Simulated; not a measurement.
# Br6NaYRb2, r2SCAN: a self-consistent calculation at fixed positions

Program: an electronic-structure code (development build), plane waves with its own PAW datasets. The cell is a known structure type with other elements put in, at an estimated volume. It was generated, and needn't be a real material.

## Input

Lengths are in Å, energies in eV and positions fractional. Keys for the starting density, mixing and convergence are left out.

```yaml
crystal:
  lattice:
    - [0.0, 5.260167, 5.260167]
    - [5.260167, 0.0, 5.260167]
    - [5.260167, 5.260167, 0.0]
  atoms:
    - { symbol: Br, position: [0.756, 0.244, 0.244] }
    - { symbol: Br, position: [0.244, 0.756, 0.244] }
    - { symbol: Br, position: [0.244, 0.756, 0.756] }
    - { symbol: Br, position: [0.756, 0.244, 0.756] }
    - { symbol: Br, position: [0.244, 0.244, 0.756] }
    - { symbol: Br, position: [0.756, 0.756, 0.244] }
    - { symbol: Na, position: [0.5, 0.5, 0.5] }
    - { symbol: "Y", position: [0.0, 0.0, 0.0] }
    - { symbol: Rb, position: [0.25, 0.25, 0.25] }
    - { symbol: Rb, position: [0.75, 0.75, 0.75] }
kpoints:
  mp_grid: { grid: [3, 3, 3], shift: [0.0, 0.0, 0.0] }
magnetization:
  spin_polarized: false
scf:
  occupations: { method: fermi_dirac }
  lower_state_search: "off"
hamiltonian:
  pseudopotentials: { kind: paw }
  xc: r2scan
basis:
  ecutwfc: 500
```

## Result

- Free energy: -28680.4585 eV per cell, -2868.0459 eV per atom (its zero depends on the PAW datasets)
- Energy extrapolated to zero smearing: -28680.4585 eV per cell
- Valence electrons: 80
- k-points at the start of the run: 4
- Spin: not polarised

Electrons near each atom are the smooth valence density's integral over a sphere (radii in Å: Br 1.40, Na 1.40, Y 1.40, Rb 1.40). The spheres may overlap, only waves up to 11 Å⁻¹ are summed, and the values aren't ionic charges.

| Atom | Electrons |
|---|---|
| Br 1 | 6.24 |
| Br 2 | 6.24 |
| Br 3 | 6.24 |
| Br 4 | 6.24 |
| Br 5 | 6.24 |
| Br 6 | 6.24 |
| Na 7 | 8.47 |
| Y 8 | 9.20 |
| Rb 9 | 7.44 |
| Rb 10 | 7.44 |

Long-wave Fourier components of the smooth valence density, as its integral over the cell times exp(-iG·r), in electrons:

| h k l | d, Å | Re | Im |
|---|---|---|---|
| 0 0 1 | 6.074 | 1.94 | 0.00 |
| 0 1 0 | 6.074 | 1.94 | 0.00 |
| 1 0 0 | 6.074 | 1.94 | 0.00 |
| 1 1 1 | 6.074 | 1.94 | 0.00 |
| 0 1 1 | 5.260 | 13.5 | 0.00 |
| 1 0 1 | 5.260 | 13.5 | 0.00 |
| 1 1 0 | 5.260 | 13.5 | 0.00 |
| 0 1 -1 | 3.720 | 16.1 | 0.00 |
| 1 0 -1 | 3.720 | 16.1 | 0.00 |
| 1 1 2 | 3.720 | 16.1 | 0.00 |
| 1 2 1 | 3.720 | 16.1 | 0.00 |
| 1 -1 0 | 3.720 | 16.1 | 0.00 |
| 2 1 1 | 3.720 | 16.1 | 0.00 |
| 0 1 2 | 3.172 | -1.47 | 0.00 |

This state isn't known to be the ground state.
